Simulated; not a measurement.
# O4Os2, PBE: a self-consistent calculation at fixed positions

Program: an electronic-structure code (development build), plane waves with its own PAW datasets. The cell is strained, with displaced atoms. It was generated, and needn't be a real material.

## Input

Lengths are in Å, energies in eV and positions fractional. Keys for the starting density, mixing and convergence are left out.

```yaml
crystal:
  lattice:
    - [4.562626, 0.00151, 0.00874]
    - [0.00151, 4.49489, -0.008288]
    - [0.006181, -0.005862, 3.190426]
  atoms:
    - { symbol: O, position: [0.328788, 0.279918, 0.979303] }
    - { symbol: O, position: [0.207677, 0.782808, 0.504447] }
    - { symbol: O, position: [0.76619, 0.699983, 0.014581] }
    - { symbol: O, position: [0.824571, 0.193905, 0.447459] }
    - { symbol: Os, position: [0.007877, 0.005851, 0.997045] }
    - { symbol: Os, position: [0.492117, 0.558207, 0.515675] }
kpoints:
  mp_grid: { grid: [4, 4, 6], shift: [0.0, 0.0, 0.0] }
magnetization:
  spin_polarized: false
scf:
  occupations: { method: fermi_dirac }
  lower_state_search: "off"
hamiltonian:
  pseudopotentials: { kind: paw }
  xc: pbe
basis:
  ecutwfc: 420
```

## Result

- Free energy: -25031.2373 eV per cell, -4171.8729 eV per atom (its zero depends on the PAW datasets)
- Energy extrapolated to zero smearing: -25031.1785 eV per cell
- Valence electrons: 56
- k-points at the start of the run: 52
- Spin: not polarised

Electrons near each atom are the smooth valence density's integral over a sphere (radii in Å: O 0.95, Os 1.40). The spheres may overlap, only waves up to 11 Å⁻¹ are summed, and the values aren't ionic charges.

| Atom | Electrons |
|---|---|
| O 1 | 5.70 |
| O 2 | 6.02 |
| O 3 | 5.84 |
| O 4 | 5.74 |
| Os 5 | 15.87 |
| Os 6 | 15.61 |

Long-wave Fourier components of the smooth valence density, as its integral over the cell times exp(-iG·r), in electrons:

| h k l | d, Å | Re | Im |
|---|---|---|---|
| 1 0 0 | 4.563 | 1.76 | -0.94 |
| 0 1 0 | 4.495 | 1.08 | 3.80 |
| 1 1 0 | 3.203 | 19.6 | -2.08 |
| 1 -1 0 | 3.201 | 19.5 | 1.84 |
| 0 0 1 | 3.190 | 0.29 | -0.08 |
| 1 0 1 | 2.619 | 13.3 | -0.52 |
| 1 0 -1 | 2.610 | 8.99 | 2.39 |
| 0 1 -1 | 2.606 | 11.5 | -2.49 |
| 0 1 1 | 2.597 | 9.92 | -4.40 |
| 2 0 0 | 2.281 | 2.38 | 4.72 |
| 1 -1 1 | 2.266 | 12.9 | -4.49 |
| 1 1 1 | 2.260 | -12.7 | 2.66 |
| 1 1 -1 | 2.260 | -12.1 | 3.39 |
| 1 -1 -1 | 2.254 | 11.7 | -7.49 |

This state isn't known to be the ground state.
